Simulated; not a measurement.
# Mg4K4Sn4, PBEsol: a self-consistent calculation at fixed positions

Program: an electronic-structure code (development build), plane waves with its own PAW datasets. The cell is a known structure type with other elements put in, at an estimated volume. It was generated, and needn't be a real material.

## Input

Lengths are in Å, energies in eV and positions fractional. Keys for the starting density, mixing and convergence are left out.

```yaml
crystal:
  lattice:
    - [8.17226, 0.0, 0.0]
    - [0.0, 4.845131, 0.0]
    - [0.0, 0.0, 9.08722]
  atoms:
    - { symbol: Mg, position: [0.648, 0.25, 0.061] }
    - { symbol: Mg, position: [0.852, 0.75, 0.561] }
    - { symbol: Mg, position: [0.148, 0.25, 0.439] }
    - { symbol: Mg, position: [0.352, 0.75, 0.939] }
    - { symbol: K, position: [0.518, 0.25, 0.683] }
    - { symbol: K, position: [0.982, 0.75, 0.183] }
    - { symbol: K, position: [0.018, 0.25, 0.817] }
    - { symbol: K, position: [0.482, 0.75, 0.317] }
    - { symbol: Sn, position: [0.268, 0.25, 0.114] }
    - { symbol: Sn, position: [0.232, 0.75, 0.614] }
    - { symbol: Sn, position: [0.768, 0.25, 0.386] }
    - { symbol: Sn, position: [0.732, 0.75, 0.886] }
kpoints:
  mp_grid: { grid: [3, 4, 2], shift: [0.0, 0.0, 0.0] }
magnetization:
  spin_polarized: false
scf:
  occupations: { method: cold, width: 0.0114 }
  lower_state_search: "off"
hamiltonian:
  pseudopotentials: { kind: paw }
  xc: pbesol
basis:
  ecutwfc: 420
```

## Result

- Free energy: -37512.8313 eV per cell, -3126.0693 eV per atom (its zero depends on the PAW datasets)
- Energy extrapolated to zero smearing: -37512.8313 eV per cell
- Valence electrons: 132
- k-points at the start of the run: 12
- Spin: not polarised

Electrons near each atom are the smooth valence density's integral over a sphere (radii in Å: Mg 1.40, K 1.40, Sn 1.40). The spheres may overlap, only waves up to 11 Å⁻¹ are summed, and the values aren't ionic charges.

| Atom | Electrons |
|---|---|
| Mg 1 | 8.82 |
| Mg 2 | 8.82 |
| Mg 3 | 8.82 |
| Mg 4 | 8.82 |
| K 5 | 7.89 |
| K 6 | 7.89 |
| K 7 | 7.89 |
| K 8 | 7.89 |
| Sn 9 | 12.26 |
| Sn 10 | 12.26 |
| Sn 11 | 12.26 |
| Sn 12 | 12.26 |

Long-wave Fourier components of the smooth valence density, as its integral over the cell times exp(-iG·r), in electrons:

| h k l | d, Å | Re | Im |
|---|---|---|---|
| 1 0 1 | 6.077 | -11.7 | 0.00 |
| 1 0 -1 | 6.077 | -11.7 | 0.00 |
| 0 0 2 | 4.544 | 12.0 | 0.00 |
| 0 1 1 | 4.275 | -16.0 | 0.00 |
| 0 1 -1 | 4.275 | 16.0 | 0.00 |
| 2 0 0 | 4.086 | -24.4 | 0.00 |
| 1 0 2 | 3.971 | -20.0 | 0.00 |
| 1 0 -2 | 3.971 | 20.0 | 0.00 |
| 1 1 1 | 3.788 | -7.21 | 0.00 |
| 1 1 -1 | 3.788 | -7.21 | 0.00 |
| 1 -1 1 | 3.788 | 7.21 | 0.00 |
| 1 -1 -1 | 3.788 | 7.21 | 0.00 |
| 2 0 1 | 3.727 | -0.44 | 0.00 |
| 2 0 -1 | 3.727 | 0.44 | 0.00 |

This state isn't known to be the ground state.
